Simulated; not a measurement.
# CuF, a composed functional: a self-consistent calculation at fixed positions

Program: an electronic-structure code (development build), plane waves with its own PAW datasets. The cell matches entry 9008843 of the Crystallography Open Database, at 1.012 times its volume per atom.

## Input

Lengths are in Å, energies in eV and positions fractional. Keys for the starting density, mixing and convergence are left out.

```yaml
crystal:
  lattice:
    - [0.0, 2.1363079, 2.1363079]
    - [2.1363079, 0.0, 2.1363079]
    - [2.1363079, 2.1363079, 0.0]
  atoms:
    - { symbol: Cu, position: [0.0, 0.0, 0.0], spin: 1.0 }
    - { symbol: F, position: [0.25, 0.25, 0.25] }
kpoints:
  mp_grid: { grid: [4, 4, 4], shift: [0, 0, 0] }
magnetization:
  spin_polarized: true
scf:
  occupations: { method: fermi_dirac }
hamiltonian:
  pseudopotentials: { kind: paw }
  xc:
    exchange: pbe
    correlation: pbe
    exx: { coeff: 0.37, omega: 0.11 }
basis:
  ecutwfc: 420
```

## Result

The hybrid ran on the mesh above. Its free energy and density were then corrected to a 7×7×7 mesh, by adding the change that a PBE run showed between the two meshes.

- Free energy: -7430.1352 eV per cell, -3715.0676 eV per atom (its zero depends on the PAW datasets)
- Valence electrons: 26
- k-points at the start of the run: 8
- Spin: collinear, with every site's spin moment under 0.01 μB

Electrons near each atom are the smooth valence density's integral over a sphere (radii in Å: Cu 1.40, F 0.96). The spheres may overlap, only waves up to 11 Å⁻¹ are summed, and the values aren't ionic charges.

| Atom | Electrons |
|---|---|
| Cu 1 | 19.68 |
| F 2 | 6.89 |

Long-wave Fourier components of the smooth valence density, as its integral over the cell times exp(-iG·r), in electrons:

| h k l | d, Å | Re | Im |
|---|---|---|---|
| 0 0 1 | 2.467 | 13.4 | -4.83 |
| 0 1 0 | 2.467 | 13.4 | -4.83 |
| 1 0 0 | 2.467 | 13.4 | -4.83 |
| 1 1 1 | 2.467 | 13.4 | 4.83 |
| 0 1 1 | 2.136 | 7.89 | 0.00 |
| 1 0 1 | 2.136 | 7.89 | 0.00 |
| 1 1 0 | 2.136 | 7.89 | 0.00 |
| 0 1 -1 | 1.511 | 11.6 | 0.00 |
| 1 0 -1 | 1.511 | 11.6 | 0.00 |
| 1 1 2 | 1.511 | 11.6 | 0.00 |
| 1 2 1 | 1.511 | 11.6 | 0.00 |
| 1 -1 0 | 1.511 | 11.6 | 0.00 |
| 2 1 1 | 1.511 | 11.6 | 0.00 |
| 1 1 -1 | 1.288 | 7.14 | -1.99 |

This state isn't known to be the ground state.
